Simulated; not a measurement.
# CsI, r2SCAN: a self-consistent calculation at fixed positions

Program: an electronic-structure code (development build), plane waves with its own PAW datasets. The cell is a known structure type with other elements put in, then strained and with its atoms displaced. It was generated, and needn't be a real material.

## Input

Lengths are in Å, energies in eV and positions fractional. Keys for the starting density, mixing and convergence are left out.

```yaml
crystal:
  lattice:
    - [-0.003711, 3.589493, 3.593497]
    - [3.588956, -0.002119, 3.591905]
    - [3.587079, 3.586024, -0.000242]
  atoms:
    - { symbol: Cs, position: [0.956518, 0.92379, 0.014302] }
    - { symbol: I, position: [0.4329, 0.507858, 0.489692] }
kpoints:
  mp_grid: { grid: [4, 4, 4], shift: [0.5, 0.5, 0.0] }
magnetization:
  spin_polarized: false
scf:
  occupations: { method: fermi_dirac }
  lower_state_search: "off"
hamiltonian:
  pseudopotentials: { kind: paw }
  xc: r2scan
basis:
  ecutwfc: 500
```

## Result

- Free energy: -13217.0748 eV per cell, -6608.5374 eV per atom (its zero depends on the PAW datasets)
- Energy extrapolated to zero smearing: -13217.0748 eV per cell
- Valence electrons: 26
- k-points at the start of the run: 32
- Spin: not polarised

Electrons near each atom are the smooth valence density's integral over a sphere (radii in Å: Cs 1.40, I 1.40). The spheres may overlap, only waves up to 11 Å⁻¹ are summed, and the values aren't ionic charges.

| Atom | Electrons |
|---|---|
| Cs 1 | 6.73 |
| I 2 | 15.20 |

Long-wave Fourier components of the smooth valence density, as its integral over the cell times exp(-iG·r), in electrons:

| h k l | d, Å | Re | Im |
|---|---|---|---|
| 1 0 0 | 4.149 | -6.97 | -3.91 |
| 0 1 0 | 4.147 | -8.43 | 2.87 |
| 0 0 1 | 4.144 | -7.90 | -1.26 |
| 1 1 1 | 4.144 | -7.73 | -2.42 |
| 1 1 0 | 3.593 | 13.9 | 7.04 |
| 0 1 1 | 3.590 | 15.5 | 1.71 |
| 1 0 1 | 3.589 | 14.3 | 6.22 |
| 1 0 -1 | 2.540 | 9.87 | 3.69 |
| 1 -1 0 | 2.540 | 9.56 | 3.50 |
| 2 1 1 | 2.540 | 6.77 | 8.06 |
| 1 2 1 | 2.539 | 8.76 | 5.01 |
| 0 1 -1 | 2.539 | 10.2 | 0.07 |
| 1 1 2 | 2.536 | 9.15 | 5.17 |
| 2 1 0 | 2.167 | -4.47 | -4.18 |

This state isn't known to be the ground state.
